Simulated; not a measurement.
# SnTl2Cl6, PBEsol: a self-consistent calculation at fixed positions

Program: an electronic-structure code (development build), plane waves with its own PAW datasets. The cell matches entry 1010177 of the Crystallography Open Database, at 1.004 times its volume per atom.

## Input

Lengths are in Å, energies in eV and positions fractional. Keys for the starting density, mixing and convergence are left out.

```yaml
crystal:
  lattice:
    - [0.0, 4.992464, 4.992464]
    - [4.992464, 0.0, 4.992464]
    - [4.992464, 4.992464, 0.0]
  atoms:
    - { symbol: Sn, position: [0.0, 0.0, 0.0] }
    - { symbol: Tl, position: [0.25, 0.25, 0.25] }
    - { symbol: Tl, position: [0.75, 0.75, 0.75] }
    - { symbol: Cl, position: [0.76, 0.24, 0.24] }
    - { symbol: Cl, position: [0.24, 0.76, 0.24] }
    - { symbol: Cl, position: [0.24, 0.76, 0.76] }
    - { symbol: Cl, position: [0.76, 0.24, 0.76] }
    - { symbol: Cl, position: [0.24, 0.24, 0.76] }
    - { symbol: Cl, position: [0.76, 0.76, 0.24] }
kpoints:
  mp_grid: { grid: [3, 3, 3], shift: [0.0, 0.0, 0.0] }
magnetization:
  spin_polarized: false
scf:
  occupations: { method: fermi_dirac, width: 0.0759 }
  lower_state_search: "off"
hamiltonian:
  pseudopotentials: { kind: paw }
  xc: pbesol
basis:
  ecutwfc: 420
```

## Result

- Free energy: -34914.8541 eV per cell, -3879.4282 eV per atom (its zero depends on the PAW datasets)
- Energy extrapolated to zero smearing: -34914.8541 eV per cell
- Valence electrons: 82
- k-points at the start of the run: 4
- Spin: not polarised

Electrons near each atom are the smooth valence density's integral over a sphere (radii in Å: Sn 1.40, Tl 1.40, Cl 1.28). The spheres may overlap, only waves up to 11 Å⁻¹ are summed, and the values aren't ionic charges.

| Atom | Electrons |
|---|---|
| Sn 1 | 12.47 |
| Tl 2 | 11.07 |
| Tl 3 | 11.07 |
| Cl 4 | 6.21 |
| Cl 5 | 6.21 |
| Cl 6 | 6.21 |
| Cl 7 | 6.21 |
| Cl 8 | 6.21 |
| Cl 9 | 6.21 |

Long-wave Fourier components of the smooth valence density, as its integral over the cell times exp(-iG·r), in electrons:

| h k l | d, Å | Re | Im |
|---|---|---|---|
| 0 0 1 | 5.765 | 13.8 | 0.00 |
| 0 1 0 | 5.765 | 13.8 | 0.00 |
| 1 0 0 | 5.765 | 13.8 | 0.00 |
| 1 1 1 | 5.765 | 13.8 | 0.00 |
| 0 1 1 | 4.992 | 2.09 | 0.00 |
| 1 0 1 | 4.992 | 2.09 | 0.00 |
| 1 1 0 | 4.992 | 2.09 | 0.00 |
| 0 1 -1 | 3.530 | 16.6 | 0.00 |
| 1 0 -1 | 3.530 | 16.6 | 0.00 |
| 1 1 2 | 3.530 | 16.6 | 0.00 |
| 1 2 1 | 3.530 | 16.6 | 0.00 |
| 1 -1 0 | 3.530 | 16.6 | 0.00 |
| 2 1 1 | 3.530 | 16.6 | 0.00 |
| 0 1 2 | 3.011 | 7.61 | 0.00 |

This state isn't known to be the ground state.
